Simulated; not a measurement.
# Se8Y4K2Hg2, a composed functional: a self-consistent calculation at fixed positions

Program: an electronic-structure code (development build), plane waves with its own PAW datasets. The cell is a known structure type with other elements put in, at an estimated volume. It was generated, and needn't be a real material.

## Input

Lengths are in Å, energies in eV and positions fractional. Keys for the starting density, mixing and convergence are left out.

```yaml
crystal:
  lattice:
    - [4.109136, 0.0, 0.0]
    - [2.054568, -6.945715, 0.0]
    - [0.0, 0.0, -14.227656]
  atoms:
    - { symbol: Se, position: [0.26425, 0.4715, 0.38935] }
    - { symbol: Se, position: [0.73575, 0.5285, 0.88935] }
    - { symbol: Se, position: [0.73575, 0.5285, 0.61065] }
    - { symbol: Se, position: [0.26425, 0.4715, 0.11065] }
    - { symbol: "Y", position: [0.36578, 0.26844, 0.93685] }
    - { symbol: "Y", position: [0.63422, 0.73156, 0.43685] }
    - { symbol: "Y", position: [0.63422, 0.73156, 0.06315] }
    - { symbol: "Y", position: [0.36578, 0.26844, 0.56315] }
    - { symbol: Se, position: [0.0, 0.0, 0.0] }
    - { symbol: Se, position: [0.0, 0.0, 0.5] }
    - { symbol: K, position: [0.11015, 0.7797, 0.75] }
    - { symbol: K, position: [0.88985, 0.2203, 0.25] }
    - { symbol: Se, position: [0.43252, 0.13496, 0.75] }
    - { symbol: Se, position: [0.56748, 0.86504, 0.25] }
    - { symbol: Hg, position: [0.83744, 0.32512, 0.75] }
    - { symbol: Hg, position: [0.16256, 0.67488, 0.25] }
kpoints:
  mp_grid: { grid: [5, 3, 2], shift: [0.5, 0.0, 0.0] }
magnetization:
  spin_polarized: false
scf:
  occupations: { method: gaussian, width: 0.1383 }
  lower_state_search: "off"
hamiltonian:
  pseudopotentials: { kind: paw }
  xc: { exchange: rpbe, correlation: lda }
basis:
  ecutwfc: 420
```

## Result

- Free energy: -90690.5949 eV per cell, -5668.1622 eV per atom (its zero depends on the PAW datasets)
- Energy extrapolated to zero smearing: -90690.5666 eV per cell
- Valence electrons: 230
- k-points at the start of the run: 16
- Spin: not polarised

Electrons near each atom are the smooth valence density's integral over a sphere (radii in Å: Se 1.40, Y 1.40, K 1.40, Hg 1.40). The spheres may overlap, only waves up to 11 Å⁻¹ are summed, and the values aren't ionic charges.

| Atom | Electrons |
|---|---|
| Se 1 | 15.36 |
| Se 2 | 15.36 |
| Se 3 | 15.36 |
| Se 4 | 15.36 |
| Y 5 | 8.87 |
| Y 6 | 8.87 |
| Y 7 | 8.87 |
| Y 8 | 8.87 |
| Se 9 | 15.18 |
| Se 10 | 15.18 |
| K 11 | 7.85 |
| K 12 | 7.85 |
| Se 13 | 15.42 |
| Se 14 | 15.42 |
| Hg 15 | 19.03 |
| Hg 16 | 19.03 |

Long-wave Fourier components of the smooth valence density, as its integral over the cell times exp(-iG·r), in electrons:

| h k l | d, Å | Re | Im |
|---|---|---|---|
| 0 0 2 | 7.114 | -15.0 | 0.00 |
| 0 1 0 | 6.946 | -26.8 | 0.00 |
| 0 1 1 | 6.242 | 45.3 | 0.00 |
| 0 1 -1 | 6.242 | -45.3 | 0.00 |
| 0 1 2 | 4.970 | 9.61 | 0.00 |
| 0 1 -2 | 4.970 | 9.61 | 0.00 |
| 1 0 0 | 3.940 | 4.91 | 0.00 |
| 1 1 0 | 3.940 | 4.91 | 0.00 |
| 0 1 3 | 3.917 | -16.4 | 0.00 |
| 0 1 -3 | 3.917 | 16.4 | 0.00 |
| 1 0 1 | 3.797 | -31.4 | 0.00 |
| 1 0 -1 | 3.797 | 31.4 | 0.00 |
| 1 1 1 | 3.797 | 31.4 | 0.00 |
| 1 1 -1 | 3.797 | -31.4 | 0.00 |

This state isn't known to be the ground state.
